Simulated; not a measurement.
# Tl2Sc6Rb4, a composed functional: a self-consistent calculation at fixed positions

Program: an electronic-structure code (development build), plane waves with its own PAW datasets. The cell is a known structure type with other elements put in, at an estimated volume. It was generated, and needn't be a real material.

## Input

Lengths are in Å, energies in eV and positions fractional. Keys for the starting density, mixing and convergence are left out.

```yaml
crystal:
  lattice:
    - [5.763989, 0.0, 0.0]
    - [0.0, 6.865742, 0.0]
    - [0.0, 0.0, 9.211322]
  atoms:
    - { symbol: Tl, position: [0.25, 0.5, 0.57444] }
    - { symbol: Tl, position: [0.75, 0.5, 0.42556] }
    - { symbol: Sc, position: [0.25, 0.20949, 0.78478] }
    - { symbol: Sc, position: [0.25, 0.79051, 0.78478] }
    - { symbol: Sc, position: [0.75, 0.79051, 0.21522] }
    - { symbol: Sc, position: [0.75, 0.20949, 0.21522] }
    - { symbol: Sc, position: [0.0, 0.0, 0.0] }
    - { symbol: Sc, position: [0.5, 0.0, 0.0] }
    - { symbol: Rb, position: [0.25, 0.0, 0.3741] }
    - { symbol: Rb, position: [0.75, 0.0, 0.6259] }
    - { symbol: Rb, position: [0.25, 0.5, 0.1328] }
    - { symbol: Rb, position: [0.75, 0.5, 0.8672] }
kpoints:
  mp_grid: { grid: [3, 3, 2], shift: [0.5, 0.5, 0.0] }
magnetization:
  spin_polarized: false
scf:
  occupations: { method: fermi_dirac }
  lower_state_search: "off"
hamiltonian:
  pseudopotentials: { kind: paw }
  xc: { exchange: r2scan, correlation: pbesol }
basis:
  ecutwfc: 500
```

## Result

- Free energy: -48938.1498 eV per cell, -4078.1791 eV per atom (its zero depends on the PAW datasets)
- Energy extrapolated to zero smearing: -48937.9426 eV per cell
- Valence electrons: 128
- k-points at the start of the run: 8
- Spin: not polarised

Electrons near each atom are the smooth valence density's integral over a sphere (radii in Å: Tl 1.40, Sc 1.40, Rb 1.40). The spheres may overlap, only waves up to 11 Å⁻¹ are summed, and the values aren't ionic charges.

| Atom | Electrons |
|---|---|
| Tl 1 | 11.41 |
| Tl 2 | 11.41 |
| Sc 3 | 9.59 |
| Sc 4 | 9.59 |
| Sc 5 | 9.59 |
| Sc 6 | 9.59 |
| Sc 7 | 9.72 |
| Sc 8 | 9.72 |
| Rb 9 | 7.54 |
| Rb 10 | 7.54 |
| Rb 11 | 7.54 |
| Rb 12 | 7.54 |

Long-wave Fourier components of the smooth valence density, as its integral over the cell times exp(-iG·r), in electrons:

| h k l | d, Å | Re | Im |
|---|---|---|---|
| 0 0 1 | 9.211 | 7.35 | 0.00 |
| 0 1 0 | 6.866 | 6.52 | 0.00 |
| 0 1 1 | 5.505 | 20.5 | 0.00 |
| 0 1 -1 | 5.505 | 20.5 | 0.00 |
| 1 0 1 | 4.886 | 24.1 | 0.00 |
| 1 0 -1 | 4.886 | -24.1 | 0.00 |
| 0 0 2 | 4.606 | -2.91 | 0.00 |
| 1 1 1 | 3.981 | 0.06 | 0.00 |
| 1 1 -1 | 3.981 | -0.06 | 0.00 |
| 1 -1 1 | 3.981 | 0.06 | 0.00 |
| 1 -1 -1 | 3.981 | -0.06 | 0.00 |
| 0 1 2 | 3.825 | -1.29 | 0.00 |
| 0 1 -2 | 3.825 | -1.29 | 0.00 |
| 1 0 2 | 3.598 | -0.95 | 0.00 |

This state isn't known to be the ground state.
